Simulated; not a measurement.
# MnP, r2SCAN: a self-consistent calculation at fixed positions

Program: an electronic-structure code (development build), plane waves with its own PAW datasets. The cell is a known structure type with other elements put in, at an estimated volume. It was generated, and needn't be a real material.

## Input

Lengths are in Å, energies in eV and positions fractional. Keys for the starting density, mixing and convergence are left out.

```yaml
crystal:
  lattice:
    - [0.0, 2.67299136, 2.67299136]
    - [2.67299136, 0.0, 2.67299136]
    - [2.67299136, 2.67299136, 0.0]
  atoms:
    - { symbol: Mn, position: [0.0, 0.0, 0.0], spin: 4.0 }
    - { symbol: P, position: [0.25, 0.25, 0.25] }
kpoints:
  mp_grid: { grid: [6, 6, 6], shift: [0.0, 0.0, 0.0] }
magnetization:
  spin_polarized: true
scf:
  occupations: { method: fermi_dirac, width: 0.0101 }
hamiltonian:
  pseudopotentials: { kind: paw }
  xc: r2scan
basis:
  ecutwfc: 500
```

## Result

- Free energy: -4663.5235 eV per cell, -2331.7617 eV per atom (its zero depends on the PAW datasets)
- Energy extrapolated to zero smearing: -4663.5231 eV per cell
- Valence electrons: 20
- k-points at the start of the run: 16
- Spin: collinear
- Total spin moment of the cell: about 3.9 μB

Electrons near each atom are the smooth valence density's integral over a sphere (radii in Å: Mn 1.40, P 1.39). The spheres may overlap, only waves up to 11 Å⁻¹ are summed, and the values aren't ionic charges. The spin moments are the program's own, from other spheres that don't overlap.

| Atom | Electrons | Spin moment, μB |
|---|---|---|
| Mn 1 | 14.48 | 3.59 |
| P 2 | 4.82 | -0.16 |

Long-wave Fourier components of the smooth valence density, as the integral over the cell of the density times exp(-iG·r), in electrons:

| h k l | d, Å | Re | Im |
|---|---|---|---|
| 0 0 1 | 3.087 | 10.5 | -1.93 |
| 0 1 0 | 3.087 | 10.5 | -1.93 |
| 1 0 0 | 3.087 | 10.5 | -1.93 |
| 1 1 1 | 3.087 | 10.5 | 1.93 |
| 0 1 1 | 2.673 | 8.24 | 0.00 |
| 1 0 1 | 2.673 | 8.24 | 0.00 |
| 1 1 0 | 2.673 | 8.24 | 0.00 |
| 1 2 1 | 1.890 | 7.25 | 0.00 |
| 2 1 1 | 1.890 | 7.25 | 0.00 |
| 0 1 -1 | 1.890 | 7.25 | 0.00 |
| 1 0 -1 | 1.890 | 7.25 | 0.00 |
| 1 1 2 | 1.890 | 7.25 | 0.00 |
| 1 -1 0 | 1.890 | 7.25 | 0.00 |
| 0 1 2 | 1.612 | 5.79 | -0.18 |

This state isn't known to be the ground state.
